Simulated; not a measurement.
# Zn4Gd2, LDA: a self-consistent calculation at fixed positions

Program: an electronic-structure code (development build), plane waves with its own PAW datasets. The cell is a known structure type with other elements put in, at an estimated volume. It was generated, and needn't be a real material.

## Input

Lengths are in Å, energies in eV and positions fractional. Keys for the starting density, mixing and convergence are left out.

```yaml
crystal:
  lattice:
    - [0.0, 3.799176, 3.799176]
    - [3.799176, 0.0, 3.799176]
    - [3.799176, 3.799176, 0.0]
  atoms:
    - { symbol: Zn, position: [0.625, 0.625, 0.625] }
    - { symbol: Zn, position: [0.125, 0.625, 0.625] }
    - { symbol: Zn, position: [0.625, 0.625, 0.125] }
    - { symbol: Zn, position: [0.625, 0.125, 0.625] }
    - { symbol: Gd, position: [0.0, 0.0, 0.0] }
    - { symbol: Gd, position: [0.25, 0.25, 0.25] }
kpoints:
  mp_grid: { grid: [4, 4, 4], shift: [0.0, 0.0, 0.0] }
magnetization:
  spin_polarized: false
scf:
  occupations: { method: fermi_dirac }
  lower_state_search: "off"
hamiltonian:
  pseudopotentials: { kind: paw }
  xc: lda
basis:
  ecutwfc: 420
```

## Result

- Free energy: -31228.0815 eV per cell, -5204.6803 eV per atom (its zero depends on the PAW datasets)
- Energy extrapolated to zero smearing: -31227.3309 eV per cell
- Valence electrons: 84
- k-points at the start of the run: 8
- Spin: not polarised

Electrons near each atom are the smooth valence density's integral over a sphere (radii in Å: Zn 1.40, Gd 1.40). The spheres may overlap, only waves up to 11 Å⁻¹ are summed, and the values aren't ionic charges.

| Atom | Electrons |
|---|---|
| Zn 1 | 11.45 |
| Zn 2 | 11.45 |
| Zn 3 | 11.45 |
| Zn 4 | 11.45 |
| Gd 5 | 16.05 |
| Gd 6 | 16.05 |

Long-wave Fourier components of the smooth valence density, as its integral over the cell times exp(-iG·r), in electrons:

| h k l | d, Å | Re | Im |
|---|---|---|---|
| 0 0 1 | 4.387 | -0.57 | 0.57 |
| 0 1 0 | 4.387 | -0.57 | 0.57 |
| 1 0 0 | 4.387 | -0.57 | 0.57 |
| 1 1 1 | 4.387 | -0.57 | -0.57 |
| 0 1 -1 | 2.686 | 19.0 | 0.00 |
| 1 0 -1 | 2.686 | 19.0 | 0.00 |
| 1 1 2 | 2.686 | 19.0 | 0.00 |
| 1 2 1 | 2.686 | 19.0 | 0.00 |
| 1 -1 0 | 2.686 | 19.0 | 0.00 |
| 2 1 1 | 2.686 | 19.0 | 0.00 |
| 0 1 2 | 2.291 | 18.0 | 18.0 |
| 0 2 1 | 2.291 | 18.0 | 18.0 |
| 1 0 2 | 2.291 | 18.0 | 18.0 |
| 1 1 -1 | 2.291 | 18.0 | -18.0 |

This state isn't known to be the ground state.
